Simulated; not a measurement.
# Rh3SmB, PBE: a self-consistent calculation at fixed positions

Program: an electronic-structure code (development build), plane waves with its own PAW datasets. The cell is disordered. It was generated, and needn't be a real material.

## Input

Lengths are in Å, energies in eV and positions fractional. Keys for the starting density, mixing and convergence are left out.

```yaml
crystal:
  lattice:
    - [4.824996, -0.677388, -0.188871]
    - [-0.855855, 4.519335, 1.168689]
    - [-0.117873, -0.817359, 3.739946]
  atoms:
    - { symbol: Rh, position: [0.85387, 0.256864, 0.425212] }
    - { symbol: Rh, position: [0.671471, 0.665269, 0.610748] }
    - { symbol: Rh, position: [0.323929, 0.465937, 0.104774] }
    - { symbol: Sm, position: [0.27509, 0.98708, 0.65422] }
    - { symbol: B, position: [0.891042, 0.668517, 0.120643] }
kpoints:
  mp_grid: { grid: [4, 4, 5], shift: [0.0, 0.0, 0.5] }
magnetization:
  spin_polarized: false
scf:
  occupations: { method: fermi_dirac }
  lower_state_search: "off"
hamiltonian:
  pseudopotentials: { kind: paw }
  xc: pbe
basis:
  ecutwfc: 420
```

## Result

- Free energy: -27604.5599 eV per cell, -5520.9120 eV per atom (its zero depends on the PAW datasets)
- Energy extrapolated to zero smearing: -27604.1711 eV per cell
- Valence electrons: 70
- k-points at the start of the run: 42
- Spin: not polarised

Electrons near each atom are the smooth valence density's integral over a sphere (radii in Å: Rh 1.40, Sm 1.40, B 1.15). The spheres may overlap, only waves up to 11 Å⁻¹ are summed, and the values aren't ionic charges.

| Atom | Electrons |
|---|---|
| Rh 1 | 16.30 |
| Rh 2 | 16.59 |
| Rh 3 | 16.32 |
| Sm 4 | 13.87 |
| B 5 | 2.69 |

Long-wave Fourier components of the smooth valence density, as its integral over the cell times exp(-iG·r), in electrons:

| h k l | d, Å | Re | Im |
|---|---|---|---|
| 1 0 0 | 4.617 | -4.49 | 0.40 |
| 0 1 0 | 4.494 | -10.2 | -2.01 |
| 1 -1 0 | 3.902 | 8.10 | 4.52 |
| 0 0 1 | 3.825 | -15.6 | 2.17 |
| 1 0 -1 | 2.985 | -3.73 | -11.8 |
| 0 1 1 | 2.960 | -20.7 | 11.6 |
| 1 0 1 | 2.908 | -4.54 | -21.3 |
| 0 1 -1 | 2.868 | 2.88 | -9.16 |
| 1 1 0 | 2.804 | 3.32 | -12.8 |
| 1 -1 -1 | 2.803 | -7.47 | 0.35 |
| 1 -1 1 | 2.666 | 18.3 | 9.17 |
| 2 -1 0 | 2.386 | -13.7 | -0.77 |
| 1 -2 0 | 2.335 | -18.0 | -24.9 |
| 2 0 0 | 2.309 | -17.4 | 10.4 |

This state isn't known to be the ground state.
